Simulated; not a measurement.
# Li3TbI2, ωPBEh: a self-consistent calculation at fixed positions

Program: an electronic-structure code (development build), plane waves with its own PAW datasets. The cell is a known structure type with other elements put in, at an estimated volume. It was generated, and needn't be a real material.

## Input

Lengths are in Å, energies in eV and positions fractional. Keys for the starting density, mixing and convergence are left out.

```yaml
crystal:
  lattice:
    - [4.904957, 0.0, 0.0]
    - [-2.452479, 4.247822, 0.0]
    - [0.0, 0.0, 7.765377]
  atoms:
    - { symbol: Li, position: [0.3333, 0.6667, 0.647] }
    - { symbol: Li, position: [0.6667, 0.3333, 0.353] }
    - { symbol: Li, position: [0.0, 0.0, 0.5] }
    - { symbol: Tb, position: [0.0, 0.0, 0.0] }
    - { symbol: I, position: [0.3333, 0.6667, 0.24492] }
    - { symbol: I, position: [0.6667, 0.3333, 0.75508] }
kpoints:
  mp_grid: { grid: [3, 3, 1], shift: [0, 0, 0] }
magnetization:
  spin_polarized: false
scf:
  occupations: { method: fermi_dirac, width: 0.0707 }
hamiltonian:
  pseudopotentials: { kind: paw }
  xc: wpbeh
basis:
  ecutwfc: 420
```

## Result

The hybrid ran on the mesh above. Its free energy and density were then corrected to a 4×4×3 mesh, by adding the change that a PBE run showed between the two meshes.

- Free energy: -25575.2934 eV per cell, -4262.5489 eV per atom (its zero depends on the PAW datasets)
- Valence electrons: 62
- k-points at the start of the run: 4
- Spin: not polarised

Electrons near each atom are the smooth valence density's integral over a sphere (radii in Å: Li 1.40, Tb 1.40, I 1.40). The spheres may overlap, only waves up to 11 Å⁻¹ are summed, and the values aren't ionic charges.

| Atom | Electrons |
|---|---|
| Li 1 | 2.51 |
| Li 2 | 2.51 |
| Li 3 | 2.48 |
| Tb 4 | 16.65 |
| I 5 | 15.06 |
| I 6 | 15.06 |

Long-wave Fourier components of the smooth valence density, as its integral over the cell times exp(-iG·r), in electrons:

| h k l | d, Å | Re | Im |
|---|---|---|---|
| 0 0 1 | 7.765 | 12.3 | 0.00 |
| 1 0 0 | 4.248 | 1.50 | 0.00 |
| 0 1 0 | 4.248 | 1.50 | 0.00 |
| 1 -1 0 | 4.248 | 1.47 | 0.00 |
| 0 0 2 | 3.883 | -9.71 | 0.00 |
| 1 0 1 | 3.727 | -5.62 | 0.00 |
| 1 0 -1 | 3.727 | 29.8 | 0.00 |
| 0 1 1 | 3.727 | 29.8 | 0.00 |
| 0 1 -1 | 3.727 | -5.62 | 0.00 |
| 1 -1 1 | 3.727 | 29.8 | 0.00 |
| 1 -1 -1 | 3.727 | -5.66 | 0.00 |
| 1 0 2 | 2.866 | 19.1 | 0.00 |
| 1 0 -2 | 2.866 | 26.9 | 0.00 |
| 0 1 2 | 2.866 | 26.9 | 0.00 |

A later search on this cell and these settings reached a state 27 meV per atom lower, so the state above isn't the ground state.
